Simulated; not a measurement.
# Ni2Li3, PBE: a self-consistent calculation at fixed positions

Program: an electronic-structure code (development build), plane waves with its own PAW datasets. The cell is a known structure type with other elements put in, at an estimated volume. It was generated, and needn't be a real material.

## Input

Lengths are in Å, energies in eV and positions fractional. Keys for the starting density, mixing and convergence are left out.

```yaml
crystal:
  lattice:
    - [1.533327, 2.655798, 0.0]
    - [-1.533327, 2.655798, 0.0]
    - [0.0, -1.770532, 7.301765]
  atoms:
    - { symbol: Ni, position: [0.3988, 0.3988, 0.1964], spin: 2, spin_axis: [-0.98598, -0.16566, 0.02021] }
    - { symbol: Ni, position: [0.6012, 0.6012, 0.8036], spin: 2, spin_axis: [-0.46966, 0.06716, -0.88029] }
    - { symbol: Li, position: [0.7872, 0.7872, 0.3616] }
    - { symbol: Li, position: [0.2128, 0.2128, 0.6384] }
    - { symbol: Li, position: [0.0, 0.0, 0.0] }
kpoints:
  mp_grid: { grid: [7, 7, 3], shift: [0.0, 0.0, 0.0] }
magnetization:
  noncollinear: true
  spin_orbit: false
scf:
  occupations: { method: fermi_dirac }
hamiltonian:
  pseudopotentials: { kind: paw }
  xc: pbe
basis:
  ecutwfc: 420
```

## Result

- Free energy: -12291.0988 eV per cell, -2458.2198 eV per atom (its zero depends on the PAW datasets)
- Energy extrapolated to zero smearing: -12291.0686 eV per cell
- Valence electrons: 45
- k-points at the start of the run: 44
- Spin: spinor wavefunctions, with every site's spin moment under 0.01 μB

Electrons near each atom are the smooth valence density's integral over a sphere (radii in Å: Ni 1.38, Li 1.40). The spheres may overlap, only waves up to 11 Å⁻¹ are summed, and the values aren't ionic charges.

| Atom | Electrons |
|---|---|
| Ni 1 | 17.49 |
| Ni 2 | 17.49 |
| Li 3 | 3.48 |
| Li 4 | 3.48 |
| Li 5 | 3.52 |

Long-wave Fourier components of the smooth valence density, as its integral over the cell times exp(-iG·r), in electrons:

| h k l | d, Å | Re | Im |
|---|---|---|---|
| 0 0 1 | 7.302 | 10.5 | 0.00 |
| 0 0 2 | 3.651 | -21.9 | 0.00 |
| 0 1 0 | 2.636 | -17.9 | 0.00 |
| 1 0 0 | 2.636 | -17.9 | 0.00 |
| 1 1 -1 | 2.636 | -17.9 | 0.00 |
| 0 1 -1 | 2.581 | 6.10 | 0.00 |
| 1 0 -1 | 2.581 | 6.10 | 0.00 |
| 1 1 0 | 2.581 | 6.10 | 0.00 |
| 0 0 3 | 2.434 | -15.9 | 0.00 |
| 0 1 1 | 2.390 | -16.1 | 0.00 |
| 1 0 1 | 2.390 | -16.1 | 0.00 |
| 1 1 -2 | 2.390 | -16.1 | 0.00 |
| 0 1 -2 | 2.271 | 27.5 | 0.00 |
| 1 0 -2 | 2.271 | 27.5 | 0.00 |

This state isn't known to be the ground state.
